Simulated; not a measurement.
# O6WK2Ni, HSE06: a self-consistent calculation at fixed positions

Program: an electronic-structure code (development build), plane waves with its own PAW datasets. The cell is a known structure type with other elements put in, at an estimated volume. It was generated, and needn't be a real material.

## Input

Lengths are in Å, energies in eV and positions fractional. Keys for the starting density, mixing and convergence are left out.

```yaml
crystal:
  lattice:
    - [0.0, 5.633131, 0.0]
    - [5.633131, 0.0, 0.0]
    - [2.816565, 2.816565, -4.010682]
  atoms:
    - { symbol: O, position: [0.227, 0.289, 0.0] }
    - { symbol: O, position: [0.289, 0.773, 0.0] }
    - { symbol: O, position: [0.773, 0.711, 0.0] }
    - { symbol: O, position: [0.711, 0.227, 0.0] }
    - { symbol: O, position: [0.255, 0.255, 0.49] }
    - { symbol: O, position: [0.745, 0.745, 0.51] }
    - { symbol: W, position: [0.5, 0.5, 0.0] }
    - { symbol: K, position: [0.75, 0.25, 0.5] }
    - { symbol: K, position: [0.25, 0.75, 0.5] }
    - { symbol: Ni, position: [0.0, 0.0, 0.0] }
kpoints:
  mp_grid: { grid: [2, 2, 3], shift: [0, 0, 0] }
magnetization:
  spin_polarized: false
scf:
  occupations: { method: fermi_dirac }
hamiltonian:
  pseudopotentials: { kind: paw }
  xc: hse06
basis:
  ecutwfc: 420
```

## Result

The hybrid ran on the mesh above. Its free energy and density were then corrected to a 4×4×5 mesh, by adding the change that a PBE run showed between the two meshes.

- Free energy: -22701.9213 eV per cell, -2270.1921 eV per atom (its zero depends on the PAW datasets)
- Valence electrons: 86
- k-points at the start of the run: 8
- Spin: not polarised

Electrons near each atom are the smooth valence density's integral over a sphere (radii in Å: O 0.95, W 1.40, K 1.40, Ni 1.38). The spheres may overlap, only waves up to 11 Å⁻¹ are summed, and the values aren't ionic charges.

| Atom | Electrons |
|---|---|
| O 1 | 5.66 |
| O 2 | 5.67 |
| O 3 | 5.66 |
| O 4 | 5.67 |
| O 5 | 5.66 |
| O 6 | 5.66 |
| W 7 | 13.02 |
| K 8 | 7.92 |
| K 9 | 7.92 |
| Ni 10 | 17.41 |

Long-wave Fourier components of the smooth valence density, as its integral over the cell times exp(-iG·r), in electrons:

| h k l | d, Å | Re | Im |
|---|---|---|---|
| 0 1 0 | 4.610 | 4.08 | 0.00 |
| 1 0 0 | 4.610 | 4.08 | 0.00 |
| 0 1 1 | 4.610 | 4.08 | 0.00 |
| 1 0 1 | 4.610 | 4.08 | 0.00 |
| 0 0 1 | 4.011 | 21.6 | 0.00 |
| 1 1 1 | 3.983 | 20.8 | 0.00 |
| 1 -1 0 | 3.983 | 20.8 | 0.00 |
| 1 1 0 | 2.826 | 19.8 | 0.00 |
| 1 1 2 | 2.826 | 19.8 | 0.00 |
| 1 -1 1 | 2.826 | 19.8 | 0.00 |
| 1 -1 -1 | 2.826 | 19.8 | 0.00 |
| 0 2 1 | 2.817 | 21.7 | 0.00 |
| 2 0 1 | 2.817 | 21.7 | 0.00 |
| 0 1 2 | 2.416 | 6.55 | 0.00 |

This state isn't known to be the ground state.
